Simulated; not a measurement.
# CuO2Ca2Br2, r2SCAN: a self-consistent calculation at fixed positions

Program: an electronic-structure code (development build), plane waves with its own PAW datasets. The cell matches entry 2002175 of the Crystallography Open Database, at 0.994 times its volume per atom.

## Input

Lengths are in Å, energies in eV and positions fractional. Keys for the starting density, mixing and convergence are left out.

```yaml
crystal:
  lattice:
    - [-1.93372581, 1.93372581, 8.61518511]
    - [1.93372581, -1.93372581, 8.61518511]
    - [1.93372581, 1.93372581, -8.61518511]
  atoms:
    - { symbol: Cu, position: [0.0, 0.0, 0.0] }
    - { symbol: O, position: [0.5, 0.0, 0.5] }
    - { symbol: O, position: [0.0, 0.5, 0.5] }
    - { symbol: Ca, position: [0.4097, 0.4097, 0.0] }
    - { symbol: Ca, position: [0.5903, 0.5903, 0.0] }
    - { symbol: Br, position: [0.1707, 0.1707, 0.0] }
    - { symbol: Br, position: [0.8293, 0.8293, 0.0] }
kpoints:
  mp_grid: { grid: [5, 5, 7], shift: [0.5, 0.5, 0.0] }
magnetization:
  spin_polarized: true
scf:
  occupations: { method: fermi_dirac }
hamiltonian:
  pseudopotentials: { kind: paw }
  xc: r2scan
basis:
  ecutwfc: 500
```

## Result

- Free energy: -17007.3459 eV per cell, -2429.6208 eV per atom (its zero depends on the PAW datasets)
- Energy extrapolated to zero smearing: -17007.3317 eV per cell
- Valence electrons: 65
- k-points at the start of the run: 54
- Spin: collinear, with every site's spin moment under 0.01 μB

Electrons near each atom are the smooth valence density's integral over a sphere (radii in Å: Cu 1.40, O 0.95, Ca 1.40, Br 1.40). The spheres may overlap, only waves up to 11 Å⁻¹ are summed, and the values aren't ionic charges.

| Atom | Electrons |
|---|---|
| Cu 1 | 19.26 |
| O 2 | 5.73 |
| O 3 | 5.73 |
| Ca 4 | 8.45 |
| Ca 5 | 8.45 |
| Br 6 | 6.14 |
| Br 7 | 6.14 |

Long-wave Fourier components of the smooth valence density, as its integral over the cell times exp(-iG·r), in electrons:

| h k l | d, Å | Re | Im |
|---|---|---|---|
| 1 1 -1 | 8.615 | 30.7 | 0.00 |
| 2 2 -2 | 4.308 | 14.2 | 0.00 |
| 0 1 0 | 3.774 | 8.55 | 0.00 |
| 0 1 -1 | 3.774 | 8.55 | 0.00 |
| 1 0 0 | 3.774 | 8.55 | 0.00 |
| 1 0 -1 | 3.774 | 8.55 | 0.00 |
| 1 2 -2 | 3.208 | 9.83 | 0.00 |
| 1 2 -1 | 3.208 | 9.83 | 0.00 |
| 2 1 -2 | 3.208 | 9.83 | 0.00 |
| 2 1 -1 | 3.208 | 9.83 | 0.00 |
| 3 3 -3 | 2.872 | 17.7 | 0.00 |
| 0 0 1 | 2.735 | 20.4 | 0.00 |
| 1 -1 0 | 2.735 | 20.4 | 0.00 |
| 0 2 -1 | 2.607 | 7.30 | 0.00 |

This state isn't known to be the ground state.
